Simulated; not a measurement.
# Tl2HgSnP4, LDA: a self-consistent calculation at fixed positions

Program: an electronic-structure code (development build), plane waves with its own PAW datasets. The cell is a known structure type with other elements put in, then strained and with its atoms displaced. It was generated, and needn't be a real material.

## Input

Lengths are in Å, energies in eV and positions fractional. Keys for the starting density, mixing and convergence are left out.

```yaml
crystal:
  lattice:
    - [-3.880299, 3.83788, 3.245546]
    - [3.834335, -3.813069, 3.162509]
    - [3.79311, 3.72588, -3.216436]
  atoms:
    - { symbol: Tl, position: [0.505895, 0.998674, 0.519254] }
    - { symbol: Tl, position: [0.975115, 0.503833, 0.49961] }
    - { symbol: Hg, position: [0.504907, 0.510372, 0.019332] }
    - { symbol: Sn, position: [0.002395, 0.979274, 0.974383] }
    - { symbol: P, position: [0.406311, 0.390034, 0.338942] }
    - { symbol: P, position: [0.578859, 0.956495, 0.014557] }
    - { symbol: P, position: [0.067881, 0.067054, 0.612862] }
    - { symbol: P, position: [0.92664, 0.540594, 0.96151] }
kpoints:
  mp_grid: { grid: [4, 4, 4], shift: [0.5, 0.0, 0.5] }
magnetization:
  spin_polarized: false
scf:
  occupations: { method: fermi_dirac }
  lower_state_search: "off"
hamiltonian:
  pseudopotentials: { kind: paw }
  xc: lda
basis:
  ecutwfc: 420
```

## Result

- Free energy: -44595.2326 eV per cell, -5574.4041 eV per atom (its zero depends on the PAW datasets)
- Energy extrapolated to zero smearing: -44595.1224 eV per cell
- Valence electrons: 80
- k-points at the start of the run: 32
- Spin: not polarised

Electrons near each atom are the smooth valence density's integral over a sphere (radii in Å: Tl 1.40, Hg 1.40, Sn 1.40, P 1.39). The spheres may overlap, only waves up to 11 Å⁻¹ are summed, and the values aren't ionic charges.

| Atom | Electrons |
|---|---|
| Tl 1 | 11.23 |
| Tl 2 | 11.23 |
| Hg 3 | 18.72 |
| Sn 4 | 12.43 |
| P 5 | 4.38 |
| P 6 | 4.14 |
| P 7 | 4.20 |
| P 8 | 4.21 |

Long-wave Fourier components of the smooth valence density, as its integral over the cell times exp(-iG·r), in electrons:

| h k l | d, Å | Re | Im |
|---|---|---|---|
| 1 -1 0 | 5.432 | 9.63 | -2.72 |
| 0 0 1 | 5.309 | 9.88 | 0.80 |
| 1 0 -1 | 4.940 | -5.44 | -4.40 |
| 1 0 0 | 4.907 | -5.24 | 2.07 |
| 0 1 0 | 4.872 | -5.06 | 1.04 |
| 0 1 -1 | 4.871 | -5.19 | -2.02 |
| 1 -1 -1 | 3.813 | 33.2 | 2.61 |
| 1 -1 1 | 3.781 | 34.2 | -1.50 |
| 1 1 -1 | 3.204 | 28.5 | 1.65 |
| 2 -1 -1 | 3.049 | -5.63 | -6.65 |
| 2 -1 0 | 3.033 | -4.23 | -9.12 |
| 1 -2 0 | 3.008 | -4.24 | 3.22 |
| 1 -2 1 | 3.000 | -4.40 | 0.79 |
| 1 0 -2 | 2.996 | -3.62 | -2.01 |

This state isn't known to be the ground state.
